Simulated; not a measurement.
# Be3F6, a composed functional: a self-consistent calculation at fixed positions

Program: an electronic-structure code (development build), plane waves with its own PAW datasets. The cell is a crystal's, with a point defect. It was generated, and needn't be a real material.

## Input

Lengths are in Å, energies in eV and positions fractional. Keys for the starting density, mixing and convergence are left out.

```yaml
crystal:
  lattice:
    - [2.457187, 4.158034, -0.008023]
    - [-2.544488, 4.208438, -0.00152]
    - [-0.00714, -0.00605, 5.317975]
  atoms:
    - { symbol: Be, position: [0.526693, 0.482948, 0.007645] }
    - { symbol: F, position: [0.485668, 0.005119, 0.330204] }
    - { symbol: Be, position: [0.971609, 0.513273, 0.703128] }
    - { symbol: F, position: [0.222386, 0.187428, 0.501679] }
    - { symbol: F, position: [0.789944, 0.375943, 0.865229] }
    - { symbol: F, position: [0.587569, 0.214918, 0.153431] }
    - { symbol: F, position: [0.804983, 0.760339, 0.511358] }
    - { symbol: F, position: [0.254203, 0.545674, 0.869772] }
    - { symbol: Be, position: [0.426908, 0.805849, 0.168501] }
kpoints:
  mp_grid: { grid: [4, 4, 4], shift: [0.5, 0.5, 0.5] }
magnetization:
  spin_polarized: false
scf:
  occupations: { method: fermi_dirac }
  lower_state_search: "off"
hamiltonian:
  pseudopotentials: { kind: paw }
  xc: { exchange: r2scan, correlation: pbe }
basis:
  ecutwfc: 500
```

## Result

- Free energy: -5130.4979 eV per cell, -570.0553 eV per atom (its zero depends on the PAW datasets)
- Energy extrapolated to zero smearing: -5130.4456 eV per cell
- Valence electrons: 48
- k-points at the start of the run: 32
- Spin: not polarised

Electrons near each atom are the smooth valence density's integral over a sphere (radii in Å: Be 1.31, F 0.96). The spheres may overlap, only waves up to 11 Å⁻¹ are summed, and the values aren't ionic charges.

| Atom | Electrons |
|---|---|
| Be 1 | 8.00 |
| F 2 | 6.96 |
| Be 3 | 4.34 |
| F 4 | 6.77 |
| F 5 | 6.92 |
| F 6 | 6.89 |
| F 7 | 6.86 |
| F 8 | 6.88 |
| Be 9 | 3.29 |

Long-wave Fourier components of the smooth valence density, as its integral over the cell times exp(-iG·r), in electrons:

| h k l | d, Å | Re | Im |
|---|---|---|---|
| 0 0 1 | 5.318 | -2.17 | -0.79 |
| 0 1 0 | 4.332 | -1.91 | -7.54 |
| 1 0 0 | 4.254 | -7.80 | 2.46 |
| 1 1 0 | 4.183 | -9.62 | 4.35 |
| 0 1 1 | 3.360 | -14.5 | -18.6 |
| 0 1 -1 | 3.357 | -8.63 | 8.48 |
| 1 0 -1 | 3.328 | -5.05 | -9.26 |
| 1 0 1 | 3.316 | -1.99 | 12.9 |
| 1 1 -1 | 3.291 | 14.6 | -1.68 |
| 1 1 1 | 3.284 | 21.2 | 9.90 |
| 0 0 2 | 2.659 | 4.79 | 8.05 |
| 1 -1 0 | 2.500 | -4.12 | -4.15 |
| 1 2 0 | 2.457 | -13.2 | -5.07 |
| 2 1 0 | 2.414 | 3.00 | -2.27 |

This state isn't known to be the ground state.
